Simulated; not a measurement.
# CdIn2Te4, PBE: a self-consistent calculation at fixed positions

Program: an electronic-structure code (development build), plane waves with its own PAW datasets. The cell is strained, with displaced atoms. It was generated, and needn't be a real material.

## Input

Lengths are in Å, energies in eV and positions fractional. Keys for the starting density, mixing and convergence are left out.

```yaml
crystal:
  lattice:
    - [-0.246293, 6.215084, 0.044533]
    - [6.086636, -0.246293, 0.040962]
    - [2.879239, 2.939894, -6.049557]
  atoms:
    - { symbol: Cd, position: [0.036536, 0.025566, 0.991552] }
    - { symbol: In, position: [0.516269, 0.48736, 0.050462] }
    - { symbol: In, position: [0.717924, 0.271078, 0.524508] }
    - { symbol: Te, position: [0.333778, 0.438339, 0.711876] }
    - { symbol: Te, position: [0.6105, 0.108088, 0.198058] }
    - { symbol: Te, position: [0.916932, 0.883069, 0.719201] }
    - { symbol: Te, position: [0.174871, 0.632166, 0.276496] }
kpoints:
  mp_grid: { grid: [3, 4, 3], shift: [0.0, 0.0, 0.0] }
magnetization:
  spin_polarized: false
scf:
  occupations: { method: fermi_dirac }
  lower_state_search: "off"
hamiltonian:
  pseudopotentials: { kind: paw }
  xc: pbe
basis:
  ecutwfc: 420
```

## Result

- Free energy: -47370.3025 eV per cell, -6767.1861 eV per atom (its zero depends on the PAW datasets)
- Energy extrapolated to zero smearing: -47370.2959 eV per cell
- Valence electrons: 110
- k-points at the start of the run: 19
- Spin: not polarised

Electrons near each atom are the smooth valence density's integral over a sphere (radii in Å: Cd 1.40, In 1.40, Te 1.40). The spheres may overlap, only waves up to 11 Å⁻¹ are summed, and the values aren't ionic charges.

| Atom | Electrons |
|---|---|
| Cd 1 | 18.88 |
| In 2 | 11.70 |
| In 3 | 11.37 |
| Te 4 | 14.18 |
| Te 5 | 14.30 |
| Te 6 | 14.13 |
| Te 7 | 14.16 |

Long-wave Fourier components of the smooth valence density, as its integral over the cell times exp(-iG·r), in electrons:

| h k l | d, Å | Re | Im |
|---|---|---|---|
| 0 0 1 | 6.091 | 13.6 | -0.48 |
| 1 0 0 | 5.560 | 4.90 | -0.69 |
| 1 0 1 | 5.491 | 4.03 | 5.38 |
| 0 1 0 | 5.465 | 4.11 | -8.82 |
| 0 1 1 | 5.403 | 13.6 | 2.72 |
| 1 -1 0 | 4.523 | 14.4 | 2.25 |
| 1 1 1 | 4.174 | 11.5 | -7.40 |
| 1 -1 -1 | 3.632 | 26.6 | -37.9 |
| 1 -1 1 | 3.630 | 24.1 | 35.3 |
| 1 1 0 | 3.476 | 36.8 | 35.6 |
| 1 0 -1 | 3.421 | 4.12 | -15.4 |
| 1 1 2 | 3.411 | 34.1 | -46.3 |
| 0 1 -1 | 3.398 | 12.6 | 0.69 |
| 1 0 2 | 3.373 | 12.2 | 23.9 |

This state isn't known to be the ground state.
